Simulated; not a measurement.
# Se2LuK, r2SCAN: a self-consistent calculation at fixed positions

Program: an electronic-structure code (development build), plane waves with its own PAW datasets. The cell is a known structure type with other elements put in, at an estimated volume. It was generated, and needn't be a real material.

## Input

Lengths are in Å, energies in eV and positions fractional. Keys for the starting density, mixing and convergence are left out.

```yaml
crystal:
  lattice:
    - [3.999054, 0.0, 0.0]
    - [-1.999527, 3.463287, 0.0]
    - [0.0, -2.308855, 7.622869]
  atoms:
    - { symbol: Se, position: [0.23179, 0.46358, 0.69537] }
    - { symbol: Se, position: [0.76821, 0.53642, 0.30463] }
    - { symbol: Lu, position: [0.5, 0.0, 0.5] }
    - { symbol: K, position: [0.0, 0.0, 0.0] }
kpoints:
  mp_grid: { grid: [5, 5, 3], shift: [0.0, 0.0, 0.0] }
magnetization:
  spin_polarized: false
scf:
  occupations: { method: fermi_dirac, width: 0.0535 }
  lower_state_search: "off"
hamiltonian:
  pseudopotentials: { kind: paw }
  xc: r2scan
basis:
  ecutwfc: 500
```

## Result

- Free energy: -27250.2564 eV per cell, -6812.5641 eV per atom (its zero depends on the PAW datasets)
- Energy extrapolated to zero smearing: -27250.2564 eV per cell
- Valence electrons: 66
- k-points at the start of the run: 24
- Spin: not polarised

Electrons near each atom are the smooth valence density's integral over a sphere (radii in Å: Se 1.40, Lu 1.40, K 1.40). The spheres may overlap, only waves up to 11 Å⁻¹ are summed, and the values aren't ionic charges.

| Atom | Electrons |
|---|---|
| Se 1 | 15.23 |
| Se 2 | 15.23 |
| Lu 3 | 22.89 |
| K 4 | 7.86 |

Long-wave Fourier components of the smooth valence density, as its integral over the cell times exp(-iG·r), in electrons:

| h k l | d, Å | Re | Im |
|---|---|---|---|
| 0 0 1 | 7.623 | -25.3 | 0.00 |
| 0 0 2 | 3.811 | 5.84 | 0.00 |
| 0 1 -1 | 3.424 | -10.0 | 0.00 |
| 1 0 0 | 3.424 | -10.0 | 0.00 |
| 1 -1 0 | 3.424 | -10.0 | 0.00 |
| 0 1 0 | 3.315 | 0.85 | 0.00 |
| 1 0 -1 | 3.315 | 0.85 | 0.00 |
| 1 -1 1 | 3.315 | 0.85 | 0.00 |
| 0 1 -2 | 2.962 | 41.6 | 0.00 |
| 1 0 1 | 2.962 | 41.6 | 0.00 |
| 1 -1 -1 | 2.962 | 41.6 | 0.00 |
| 0 1 1 | 2.761 | -0.47 | 0.00 |
| 1 0 -2 | 2.761 | -0.47 | 0.00 |
| 1 -1 2 | 2.761 | -0.47 | 0.00 |

This state isn't known to be the ground state.
